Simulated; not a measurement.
# Pt2PdEr3In3, a composed functional: a self-consistent calculation at fixed positions

Program: an electronic-structure code (development build), plane waves with its own PAW datasets. The cell is a crystal's, with a point defect. It was generated, and needn't be a real material.

## Input

Lengths are in Å, energies in eV and positions fractional. Keys for the starting density, mixing and convergence are left out.

```yaml
crystal:
  lattice:
    - [7.565204, 0.055854, -0.076839]
    - [-3.734231, 6.60217, 0.020892]
    - [-0.038476, -0.010134, 3.674495]
  atoms:
    - { symbol: Pt, position: [0.334272, 0.645348, 0.994742] }
    - { symbol: Pd, position: [0.69929, 0.371452, 0.04696] }
    - { symbol: Er, position: [0.593943, 0.982903, 0.454941] }
    - { symbol: Er, position: [0.426064, 0.399745, 0.520627] }
    - { symbol: Er, position: [0.992595, 0.596374, 0.463372] }
    - { symbol: Pt, position: [0.015375, 0.974232, 0.504743] }
    - { symbol: In, position: [0.22042, 0.998321, 0.053228] }
    - { symbol: In, position: [0.75068, 0.767212, 0.995135] }
    - { symbol: In, position: [0.99335, 0.264841, 0.964822] }
kpoints:
  mp_grid: { grid: [3, 3, 5], shift: [0.0, 0.0, 0.0] }
magnetization:
  spin_polarized: false
scf:
  occupations: { method: fermi_dirac }
  lower_state_search: "off"
hamiltonian:
  pseudopotentials: { kind: paw }
  xc:
    exchange: { pbe: { weight: 1.0, kappa: 1.015, mu: 0.241 } }
    correlation: lda
basis:
  ecutwfc: 420
```

## Result

- Free energy: -85976.2781 eV per cell, -9552.9198 eV per atom (its zero depends on the PAW datasets)
- Energy extrapolated to zero smearing: -85975.4656 eV per cell
- Valence electrons: 159
- k-points at the start of the run: 23
- Spin: not polarised

Electrons near each atom are the smooth valence density's integral over a sphere (radii in Å: Pt 1.40, Pd 1.40, Er 1.40, In 1.40). The spheres may overlap, only waves up to 11 Å⁻¹ are summed, and the values aren't ionic charges.

| Atom | Electrons |
|---|---|
| Pt 1 | 17.11 |
| Pd 2 | 17.54 |
| Er 3 | 20.10 |
| Er 4 | 20.14 |
| Er 5 | 20.27 |
| Pt 6 | 17.58 |
| In 7 | 12.09 |
| In 8 | 11.84 |
| In 9 | 11.66 |

Long-wave Fourier components of the smooth valence density, as its integral over the cell times exp(-iG·r), in electrons:

| h k l | d, Å | Re | Im |
|---|---|---|---|
| 0 1 0 | 6.630 | -6.33 | 5.43 |
| 1 0 0 | 6.611 | 1.94 | 3.80 |
| 1 -1 0 | 6.529 | 2.24 | -4.89 |
| 1 1 0 | 3.840 | 9.58 | 11.0 |
| 1 -2 0 | 3.792 | 14.3 | 14.6 |
| 2 -1 0 | 3.782 | 3.68 | -25.6 |
| 0 0 1 | 3.674 | -9.06 | -10.0 |
| 0 2 0 | 3.315 | 25.2 | 11.9 |
| 2 0 0 | 3.306 | 18.5 | -2.09 |
| 2 -2 0 | 3.264 | 8.44 | -12.3 |
| 1 0 -1 | 3.240 | -5.50 | 0.32 |
| 1 -1 -1 | 3.223 | 2.03 | -2.81 |
| 0 1 -1 | 3.220 | -11.4 | 1.06 |
| 0 1 1 | 3.206 | -7.03 | -5.23 |

This state isn't known to be the ground state.
